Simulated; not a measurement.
# F12Rh4, PBE: a self-consistent calculation at fixed positions

Program: an electronic-structure code (development build), plane waves with its own PAW datasets. The cell is strained, with displaced atoms. It was generated, and needn't be a real material.

## Input

Lengths are in Å, energies in eV and positions fractional. Keys for the starting density, mixing and convergence are left out.

```yaml
crystal:
  lattice:
    - [2.17086, -1.613331, -3.909108]
    - [-2.277698, 7.241556, -4.000862]
    - [3.243103, 1.66206, 4.012869]
  atoms:
    - { symbol: F, position: [0.17953, 0.309981, 0.763641] }
    - { symbol: F, position: [0.711875, 0.771912, 0.758049] }
    - { symbol: F, position: [0.677416, 0.439398, 0.704054] }
    - { symbol: F, position: [0.209337, 0.958577, 0.76248] }
    - { symbol: F, position: [0.698214, 0.076789, 0.757482] }
    - { symbol: F, position: [0.20097, 0.618453, 0.738928] }
    - { symbol: F, position: [0.334222, 0.21975, 0.237263] }
    - { symbol: F, position: [0.800289, 0.732168, 0.276484] }
    - { symbol: F, position: [0.778089, 0.057085, 0.264795] }
    - { symbol: F, position: [0.267346, 0.52861, 0.243726] }
    - { symbol: F, position: [0.796555, 0.376038, 0.27959] }
    - { symbol: F, position: [0.273499, 0.863628, 0.225158] }
    - { symbol: Rh, position: [0.974911, 0.017835, 0.002907] }
    - { symbol: Rh, position: [0.520925, 0.481317, 0.018742] }
    - { symbol: Rh, position: [0.738004, 0.244532, 0.513625] }
    - { symbol: Rh, position: [0.289598, 0.76649, 0.514702] }
kpoints:
  mp_grid: { grid: [4, 3, 4], shift: [0.0, 0.0, 0.0] }
magnetization:
  spin_polarized: false
scf:
  occupations: { method: fermi_dirac }
  lower_state_search: "off"
hamiltonian:
  pseudopotentials: { kind: paw }
  xc: pbe
basis:
  ecutwfc: 420
```

## Result

- Free energy: -35297.2776 eV per cell, -2206.0799 eV per atom (its zero depends on the PAW datasets)
- Energy extrapolated to zero smearing: -35297.2112 eV per cell
- Valence electrons: 152
- k-points at the start of the run: 26
- Spin: not polarised

Electrons near each atom are the smooth valence density's integral over a sphere (radii in Å: F 0.96, Rh 1.40). The spheres may overlap, only waves up to 11 Å⁻¹ are summed, and the values aren't ionic charges.

| Atom | Electrons |
|---|---|
| F 1 | 6.80 |
| F 2 | 6.71 |
| F 3 | 6.75 |
| F 4 | 6.69 |
| F 5 | 6.99 |
| F 6 | 6.62 |
| F 7 | 6.78 |
| F 8 | 6.63 |
| F 9 | 6.75 |
| F 10 | 6.63 |
| F 11 | 6.74 |
| F 12 | 6.70 |
| Rh 13 | 17.25 |
| Rh 14 | 16.30 |
| Rh 15 | 17.19 |
| Rh 16 | 16.48 |

Long-wave Fourier components of the smooth valence density, as the integral over the cell of the density times exp(-iG·r), in electrons:

| h k l | d, Å | Re | Im |
|---|---|---|---|
| 0 1 0 | 8.223 | 1.63 | -3.17 |
| 0 1 -1 | 4.670 | 3.85 | -4.08 |
| 0 0 1 | 4.667 | -1.63 | 0.50 |
| 1 0 -1 | 4.250 | 3.02 | -3.36 |
| 1 0 0 | 4.220 | -4.15 | 4.23 |
| 0 2 0 | 4.112 | 0.88 | 6.26 |
| 1 -1 0 | 4.010 | -2.01 | 2.64 |
| 1 1 -1 | 3.951 | -4.14 | 4.57 |
| 0 2 -1 | 3.643 | 45.1 | -3.07 |
| 0 1 1 | 3.638 | -0.23 | -0.83 |
| 1 -1 -1 | 3.621 | 49.7 | 1.91 |
| 1 1 0 | 3.543 | 45.1 | 2.88 |
| 1 -2 0 | 3.197 | -1.59 | 6.04 |
| 1 2 -1 | 3.126 | -2.37 | 1.66 |

This state isn't known to be the ground state.
